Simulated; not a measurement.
# Mn4F2Cl4, r2SCAN: a self-consistent calculation at fixed positions

Program: an electronic-structure code (development build), plane waves with its own PAW datasets. The cell is a known structure type with other elements put in, at an estimated volume. It was generated, and needn't be a real material.

## Input

Lengths are in Å, energies in eV and positions fractional. Keys for the starting density, mixing and convergence are left out.

```yaml
crystal:
  lattice:
    - [0.0, 4.93466721, 3.83447722]
    - [0.0, -4.93466721, 3.83447722]
    - [4.98399827, 0.0, -3.83447722]
  atoms:
    - { symbol: Mn, position: [0.0, 0.0, 0.0] }
    - { symbol: Mn, position: [0.5, 0.0, 0.5] }
    - { symbol: Mn, position: [0.5, 0.0, 0.0] }
    - { symbol: Mn, position: [0.5, 0.5, 0.5] }
    - { symbol: F, position: [0.375, 0.125, 0.25] }
    - { symbol: F, position: [0.625, 0.875, 0.75] }
    - { symbol: Cl, position: [0.074, 0.824, 0.648] }
    - { symbol: Cl, position: [0.676, 0.426, 0.852] }
    - { symbol: Cl, position: [0.926, 0.176, 0.352] }
    - { symbol: Cl, position: [0.324, 0.574, 0.148] }
kpoints:
  mp_grid: { grid: [4, 4, 4], shift: [0.0, 0.0, 0.0] }
magnetization:
  spin_polarized: false
scf:
  occupations: { method: fermi_dirac, width: 0.0848 }
  lower_state_search: "off"
hamiltonian:
  pseudopotentials: { kind: paw }
  xc: r2scan
basis:
  ecutwfc: 500
```

## Result

- Free energy: -21564.6646 eV per cell, -2156.4665 eV per atom (its zero depends on the PAW datasets)
- Energy extrapolated to zero smearing: -21564.4850 eV per cell
- Valence electrons: 102
- k-points at the start of the run: 18
- Spin: not polarised

Electrons near each atom are the smooth valence density's integral over a sphere (radii in Å: Mn 1.40, F 0.96, Cl 1.28). The spheres may overlap, only waves up to 11 Å⁻¹ are summed, and the values aren't ionic charges.

| Atom | Electrons |
|---|---|
| Mn 1 | 14.45 |
| Mn 2 | 14.45 |
| Mn 3 | 14.45 |
| Mn 4 | 14.45 |
| F 5 | 6.83 |
| F 6 | 6.83 |
| Cl 7 | 6.27 |
| Cl 8 | 6.27 |
| Cl 9 | 6.27 |
| Cl 10 | 6.27 |

Long-wave Fourier components of the smooth valence density, as its integral over the cell times exp(-iG·r), in electrons:

| h k l | d, Å | Re | Im |
|---|---|---|---|
| 0 1 0 | 5.175 | 29.9 | 0.00 |
| 0 1 -1 | 5.175 | 29.9 | 0.00 |
| 1 0 0 | 5.175 | -29.9 | 0.00 |
| 1 0 -1 | 5.175 | 29.9 | 0.00 |
| 1 -1 1 | 3.507 | 2.10 | 0.00 |
| 1 -1 -1 | 3.507 | -2.10 | 0.00 |
| 1 1 0 | 3.039 | 0.67 | 0.00 |
| 1 1 -2 | 3.039 | -0.67 | 0.00 |
| 0 2 -1 | 3.028 | 25.3 | 0.00 |
| 2 0 -1 | 3.028 | -25.3 | 0.00 |
| 0 1 1 | 2.913 | 5.28 | 0.00 |
| 1 0 1 | 2.913 | 5.28 | 0.00 |
| 0 1 -2 | 2.913 | 5.28 | 0.00 |
| 1 0 -2 | 2.913 | -5.28 | 0.00 |

This state isn't known to be the ground state.
